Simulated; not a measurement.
# K2LiAlF6, a composed functional: a self-consistent calculation at fixed positions

Program: an electronic-structure code (development build), plane waves with its own PAW datasets. The cell is a slab in vacuum. It was generated, and needn't be a real material.

## Input

Lengths are in Å, energies in eV and positions fractional. Keys for the starting density, mixing and convergence are left out.

```yaml
crystal:
  lattice:
    - [5.801588, 0.0, 0.0]
    - [-2.950405, 4.914687, 0.0]
    - [0.0, 0.0, 17.007655]
  atoms:
    - { symbol: K, position: [0.356409, 0.617176, 0.099534] }
    - { symbol: K, position: [0.025942, 0.93593, 0.235104] }
    - { symbol: Li, position: [0.67679, 0.264617, 0.157913] }
    - { symbol: Al, position: [0.050686, 0.973383, 0.029574] }
    - { symbol: F, position: [0.86217, 0.09809, 0.090904] }
    - { symbol: F, position: [0.372084, 0.115059, 0.089957] }
    - { symbol: F, position: [0.502209, 0.461676, 0.234951] }
    - { symbol: F, position: [0.056751, 0.470499, 0.238244] }
    - { symbol: F, position: [0.519593, 0.933059, 0.228937] }
    - { symbol: F, position: [0.903735, 0.669887, 0.087248] }
kpoints:
  mp_grid: { grid: [4, 4, 1], shift: [0.0, 0.0, 0.0] }
magnetization:
  spin_polarized: false
scf:
  occupations: { method: fermi_dirac }
  lower_state_search: "off"
hamiltonian:
  pseudopotentials: { kind: paw }
  xc: { exchange: r2scan, correlation: pbe }
basis:
  ecutwfc: 500
```

## Result

- Free energy: -8694.7653 eV per cell, -869.4765 eV per atom (its zero depends on the PAW datasets)
- Energy extrapolated to zero smearing: -8694.6061 eV per cell
- Valence electrons: 66
- k-points at the start of the run: 10
- Spin: not polarised

Electrons near each atom are the smooth valence density's integral over a sphere (radii in Å: K 1.40, Li 1.40, Al 1.40, F 0.96). The spheres may overlap, only waves up to 11 Å⁻¹ are summed, and the values aren't ionic charges.

| Atom | Electrons |
|---|---|
| K 1 | 7.83 |
| K 2 | 7.81 |
| Li 3 | 3.01 |
| Al 4 | 2.68 |
| F 5 | 6.75 |
| F 6 | 6.76 |
| F 7 | 6.58 |
| F 8 | 6.57 |
| F 9 | 6.60 |
| F 10 | 6.78 |

Long-wave Fourier components of the smooth valence density, as the integral over the cell of the density times exp(-iG·r), in electrons:

| h k l | d, Å | Re | Im |
|---|---|---|---|
| 0 0 1 | 17.008 | 31.8 | -48.9 |
| 0 0 2 | 8.504 | -16.0 | -35.1 |
| 0 0 3 | 5.669 | -13.4 | -1.82 |
| 1 -1 0 | 5.018 | 0.69 | -0.02 |
| 1 0 0 | 4.974 | 0.92 | -2.33 |
| 0 1 0 | 4.915 | 2.61 | 2.77 |
| 1 -1 1 | 4.813 | 1.56 | -0.83 |
| 1 -1 -1 | 4.813 | -0.49 | -1.43 |
| 1 0 1 | 4.774 | -0.72 | 0.25 |
| 1 0 -1 | 4.774 | 3.11 | -1.06 |
| 0 1 1 | 4.721 | 5.34 | 0.75 |
| 0 1 -1 | 4.721 | 1.28 | 1.41 |
| 1 -1 2 | 4.322 | 0.85 | -1.47 |
| 1 -1 -2 | 4.322 | 1.38 | -3.37 |

This state isn't known to be the ground state.
